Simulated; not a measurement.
# SnMnF6, LDA: a self-consistent calculation at fixed positions

Program: an electronic-structure code (development build), plane waves with its own PAW datasets. The cell is strained, with displaced atoms. It was generated, and needn't be a real material.

## Input

Lengths are in Å, energies in eV and positions fractional. Keys for the starting density, mixing and convergence are left out.

```yaml
crystal:
  lattice:
    - [2.738084, 4.800342, 0.001328]
    - [-2.781461, 4.825386, -0.000837]
    - [0.016344, -3.20833, 4.831664]
  atoms:
    - { symbol: Sn, position: [0.998253, 0.997553, 0.993478] }
    - { symbol: Mn, position: [0.504916, 0.490418, 0.496337] }
    - { symbol: F, position: [0.403863, 0.842258, 0.266604] }
    - { symbol: F, position: [0.006549, 0.453296, 0.2792] }
    - { symbol: F, position: [0.791828, 0.022696, 0.24687] }
    - { symbol: F, position: [0.578561, 0.19013, 0.755601] }
    - { symbol: F, position: [0.997825, 0.591416, 0.765689] }
    - { symbol: F, position: [0.193783, 0.987762, 0.763499] }
kpoints:
  mp_grid: { grid: [4, 4, 4], shift: [0.0, 0.0, 0.5] }
magnetization:
  spin_polarized: false
scf:
  occupations: { method: fermi_dirac }
  lower_state_search: "off"
hamiltonian:
  pseudopotentials: { kind: paw }
  xc: lda
total_charge: -1
basis:
  ecutwfc: 420
```

## Result

- Free energy: -14473.7314 eV per cell, -1809.2164 eV per atom (its zero depends on the PAW datasets)
- Energy extrapolated to zero smearing: -14473.4341 eV per cell
- Valence electrons: 72
- k-points at the start of the run: 32
- Spin: not polarised

Electrons near each atom are the smooth valence density's integral over a sphere (radii in Å: Sn 1.40, Mn 1.40, F 0.96). The spheres may overlap, only waves up to 11 Å⁻¹ are summed, and the values aren't ionic charges.

| Atom | Electrons |
|---|---|
| Sn 1 | 12.46 |
| Mn 2 | 13.65 |
| F 3 | 6.64 |
| F 4 | 6.60 |
| F 5 | 6.62 |
| F 6 | 6.64 |
| F 7 | 6.67 |
| F 8 | 6.65 |

Long-wave Fourier components of the smooth valence density, as its integral over the cell times exp(-iG·r), in electrons:

| h k l | d, Å | Re | Im |
|---|---|---|---|
| 0 0 1 | 4.832 | -2.22 | 0.17 |
| 1 1 -1 | 4.567 | 4.88 | -0.55 |
| 0 1 0 | 4.562 | 5.08 | 0.00 |
| 1 0 0 | 4.532 | 3.78 | -0.10 |
| 1 1 0 | 4.010 | 16.2 | 2.36 |
| 0 1 -1 | 4.007 | 18.0 | 0.54 |
| 1 0 -1 | 3.983 | 16.5 | -0.96 |
| 1 1 -2 | 2.895 | 20.5 | 0.05 |
| 0 1 1 | 2.893 | 22.5 | 0.88 |
| 1 0 1 | 2.886 | 22.2 | 0.66 |
| 1 2 -1 | 2.785 | 4.55 | 1.52 |
| 2 1 -1 | 2.763 | 6.17 | -1.69 |
| 1 -1 0 | 2.760 | 1.38 | -3.35 |
| 1 1 1 | 2.483 | -6.33 | 1.91 |

This state isn't known to be the ground state.
